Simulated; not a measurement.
# GdSi2Rh3, PBE: a self-consistent calculation at fixed positions

Program: an electronic-structure code (development build), plane waves with its own PAW datasets. The cell is a known structure type with other elements put in, at an estimated volume. It was generated, and needn't be a real material.

## Input

Lengths are in Å, energies in eV and positions fractional. Keys for the starting density, mixing and convergence are left out.

```yaml
crystal:
  lattice:
    - [5.879892, 0.0, 0.0]
    - [-2.939946, 5.092139, 0.0]
    - [0.0, 0.0, 3.236991]
  atoms:
    - { symbol: Gd, position: [0.0, 0.0, 0.0] }
    - { symbol: Si, position: [0.3333, 0.6667, 0.0] }
    - { symbol: Si, position: [0.6666, 0.3333, 0.0] }
    - { symbol: Rh, position: [0.5, 0.0, 0.5] }
    - { symbol: Rh, position: [0.5, 0.5, 0.5] }
    - { symbol: Rh, position: [0.0, 0.5, 0.5] }
kpoints:
  mp_grid: { grid: [4, 4, 6], shift: [0.0, 0.0, 0.5] }
magnetization:
  spin_polarized: false
scf:
  occupations: { method: fermi_dirac }
  lower_state_search: "off"
hamiltonian:
  pseudopotentials: { kind: paw }
  xc: pbe
basis:
  ecutwfc: 420
```

## Result

- Free energy: -29810.5343 eV per cell, -4968.4224 eV per atom (its zero depends on the PAW datasets)
- Energy extrapolated to zero smearing: -29810.0756 eV per cell
- Valence electrons: 77
- k-points at the start of the run: 21
- Spin: not polarised

Electrons near each atom are the smooth valence density's integral over a sphere (radii in Å: Gd 1.40, Si 1.40, Rh 1.40). The spheres may overlap, only waves up to 11 Å⁻¹ are summed, and the values aren't ionic charges.

| Atom | Electrons |
|---|---|
| Gd 1 | 15.81 |
| Si 2 | 4.21 |
| Si 3 | 4.21 |
| Rh 4 | 16.63 |
| Rh 5 | 16.63 |
| Rh 6 | 16.63 |

Long-wave Fourier components of the smooth valence density, as its integral over the cell times exp(-iG·r), in electrons:

| h k l | d, Å | Re | Im |
|---|---|---|---|
| 0 1 0 | 5.092 | -2.46 | 0.00 |
| 1 0 0 | 5.092 | -2.46 | 0.00 |
| 1 -1 0 | 5.092 | -2.46 | 0.00 |
| 0 0 1 | 3.237 | -20.3 | 0.00 |
| 1 1 0 | 2.940 | 1.66 | 0.00 |
| 1 -2 0 | 2.940 | 1.66 | 0.00 |
| 2 -1 0 | 2.940 | 1.66 | 0.00 |
| 0 1 1 | 2.732 | 18.7 | 0.00 |
| 0 1 -1 | 2.732 | 18.7 | 0.00 |
| 1 0 1 | 2.732 | 18.7 | 0.00 |
| 1 0 -1 | 2.732 | 18.7 | 0.00 |
| 1 -1 1 | 2.732 | 18.7 | 0.00 |
| 1 -1 -1 | 2.732 | 18.7 | 0.00 |
| 0 2 0 | 2.546 | 35.8 | 0.00 |

This state isn't known to be the ground state.
